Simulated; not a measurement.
# Tb2Ru2O8, PBE: a self-consistent calculation at fixed positions

Program: an electronic-structure code (development build), plane waves with its own PAW datasets. The cell is a known structure type with other elements put in, then strained and with its atoms displaced. It was generated, and needn't be a real material.

## Input

Lengths are in Å, energies in eV and positions fractional. Keys for the starting density, mixing and convergence are left out.

```yaml
crystal:
  lattice:
    - [-3.513383, 3.503378, 3.075448]
    - [3.493922, -3.51099, 3.06195]
    - [3.505239, 3.502846, -3.08412]
  atoms:
    - { symbol: Tb, position: [0.987145, 0.992888, 0.988562] }
    - { symbol: Tb, position: [0.753011, 0.257696, 0.49378] }
    - { symbol: Ru, position: [0.497659, 0.49275, 0.995112] }
    - { symbol: Ru, position: [0.244032, 0.750939, 0.496552] }
    - { symbol: O, position: [0.510597, 0.331614, 0.190397] }
    - { symbol: O, position: [0.079163, 0.391835, 0.312768] }
    - { symbol: O, position: [0.146756, 0.333459, 0.822499] }
    - { symbol: O, position: [0.081832, 0.75334, 0.67932] }
    - { symbol: O, position: [0.23309, 0.919299, 0.320528] }
    - { symbol: O, position: [0.673368, 0.487109, 0.81296] }
    - { symbol: O, position: [0.599065, 0.914635, 0.673967] }
    - { symbol: O, position: [0.667234, 0.849337, 0.179766] }
kpoints:
  mp_grid: { grid: [4, 4, 4], shift: [0.0, 0.0, 0.0] }
magnetization:
  spin_polarized: false
scf:
  occupations: { method: fermi_dirac }
  lower_state_search: "off"
hamiltonian:
  pseudopotentials: { kind: paw }
  xc: pbe
basis:
  ecutwfc: 420
```

## Result

- Free energy: -36170.5874 eV per cell, -3014.2156 eV per atom (its zero depends on the PAW datasets)
- Energy extrapolated to zero smearing: -36169.8111 eV per cell
- Valence electrons: 118
- k-points at the start of the run: 36
- Spin: not polarised

Electrons near each atom are the smooth valence density's integral over a sphere (radii in Å: Tb 1.40, Ru 1.40, O 0.95). The spheres may overlap, only waves up to 11 Å⁻¹ are summed, and the values aren't ionic charges.

| Atom | Electrons |
|---|---|
| Tb 1 | 17.10 |
| Tb 2 | 17.13 |
| Ru 3 | 18.25 |
| Ru 4 | 18.59 |
| O 5 | 5.90 |
| O 6 | 5.89 |
| O 7 | 5.93 |
| O 8 | 6.00 |
| O 9 | 5.97 |
| O 10 | 5.90 |
| O 11 | 5.91 |
| O 12 | 5.90 |

Long-wave Fourier components of the smooth valence density, as its integral over the cell times exp(-iG·r), in electrons:

| h k l | d, Å | Re | Im |
|---|---|---|---|
| 1 -1 0 | 4.957 | -0.12 | -0.55 |
| 0 0 1 | 4.946 | -0.47 | 0.33 |
| 1 0 -1 | 4.629 | 0.42 | -0.67 |
| 0 1 -1 | 4.622 | 1.99 | 0.41 |
| 1 0 0 | 4.611 | 1.58 | 1.73 |
| 0 1 0 | 4.600 | -0.40 | -0.54 |
| 1 -1 1 | 3.503 | 53.7 | 2.77 |
| 1 -1 -1 | 3.499 | 53.6 | 0.20 |
| 1 1 -1 | 3.069 | -0.37 | 2.21 |
| 2 -1 -1 | 2.796 | -3.11 | -3.91 |
| 1 0 -2 | 2.794 | -3.99 | -5.43 |
| 0 1 -2 | 2.794 | -5.47 | 4.36 |
| 2 -1 0 | 2.793 | -5.62 | 6.17 |
| 1 -2 1 | 2.792 | -5.82 | -3.82 |

This state isn't known to be the ground state.
